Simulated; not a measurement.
# Pr2Mn2Si2, PBE: a self-consistent calculation at fixed positions

Program: an electronic-structure code (development build), plane waves with its own PAW datasets. The cell is a known structure type with other elements put in, then strained and with its atoms displaced. It was generated, and needn't be a real material.

## Input

Lengths are in Å, energies in eV and positions fractional. Keys for the starting density, mixing and convergence are left out.

```yaml
crystal:
  lattice:
    - [3.996966, -0.032075, 0.058512]
    - [-0.032075, 4.059399, -0.032728]
    - [0.10432, -0.05835, 7.109222]
  atoms:
    - { symbol: Pr, position: [0.168758, 0.228748, 0.662734] }
    - { symbol: Pr, position: [0.780392, 0.721903, 0.341866] }
    - { symbol: Mn, position: [0.753522, 0.259664, 0.962186] }
    - { symbol: Mn, position: [0.251238, 0.713747, 0.983803] }
    - { symbol: Si, position: [0.206515, 0.203992, 0.243525] }
    - { symbol: Si, position: [0.745984, 0.729109, 0.783029] }
kpoints:
  mp_grid: { grid: [5, 5, 3], shift: [0.0, 0.0, 0.5] }
magnetization:
  spin_polarized: true
scf:
  occupations: { method: fermi_dirac, width: 0.0511 }
hamiltonian:
  pseudopotentials: { kind: paw }
  xc: pbe
basis:
  ecutwfc: 420
```

## Result

- Free energy: -22939.6609 eV per cell, -3823.2768 eV per atom (its zero depends on the PAW datasets)
- Energy extrapolated to zero smearing: -22939.5917 eV per cell
- Valence electrons: 64
- k-points at the start of the run: 38
- Spin: collinear
- Total spin moment of the cell: about 0.1 μB

Electrons near each atom are the smooth valence density's integral over a sphere (radii in Å: Pr 1.40, Mn 1.40, Si 1.40). The spheres may overlap, only waves up to 11 Å⁻¹ are summed, and the values aren't ionic charges. The spin moments are the program's own, from other spheres that don't overlap.

| Atom | Electrons | Spin moment, μB |
|---|---|---|
| Pr 1 | 10.66 | -1.93 |
| Pr 2 | 10.58 | -1.98 |
| Mn 3 | 14.59 | 2.04 |
| Mn 4 | 14.46 | 2.50 |
| Si 5 | 3.42 | -0.06 |
| Si 6 | 3.77 | -0.05 |

Long-wave Fourier components of the smooth valence density, as its integral over the cell times exp(-iG·r), in electrons:

| h k l | d, Å | Re | Im |
|---|---|---|---|
| 0 0 1 | 7.106 | 16.5 | 4.81 |
| 0 1 0 | 4.059 | -3.51 | -0.32 |
| 1 0 0 | 3.995 | 6.12 | 0.96 |
| 0 0 2 | 3.553 | 12.0 | 8.36 |
| 0 1 -1 | 3.549 | -13.1 | -0.56 |
| 1 0 1 | 3.527 | 3.76 | 0.81 |
| 0 1 1 | 3.500 | 6.80 | 0.78 |
| 1 0 -1 | 3.440 | -8.22 | -1.86 |
| 1 -1 0 | 2.870 | -8.27 | 1.91 |
| 1 1 0 | 2.825 | 8.90 | -2.31 |
| 0 1 -2 | 2.695 | 3.41 | 3.04 |
| 1 0 2 | 2.694 | -12.3 | -2.03 |
| 1 -1 1 | 2.691 | -26.2 | -1.30 |
| 0 1 2 | 2.653 | -8.68 | -1.13 |

A later search on this cell and these settings reached a state 8.2 meV per atom lower, so the state above isn't the ground state. An open f shell has many self-consistent states, and a run often ends in a higher one.
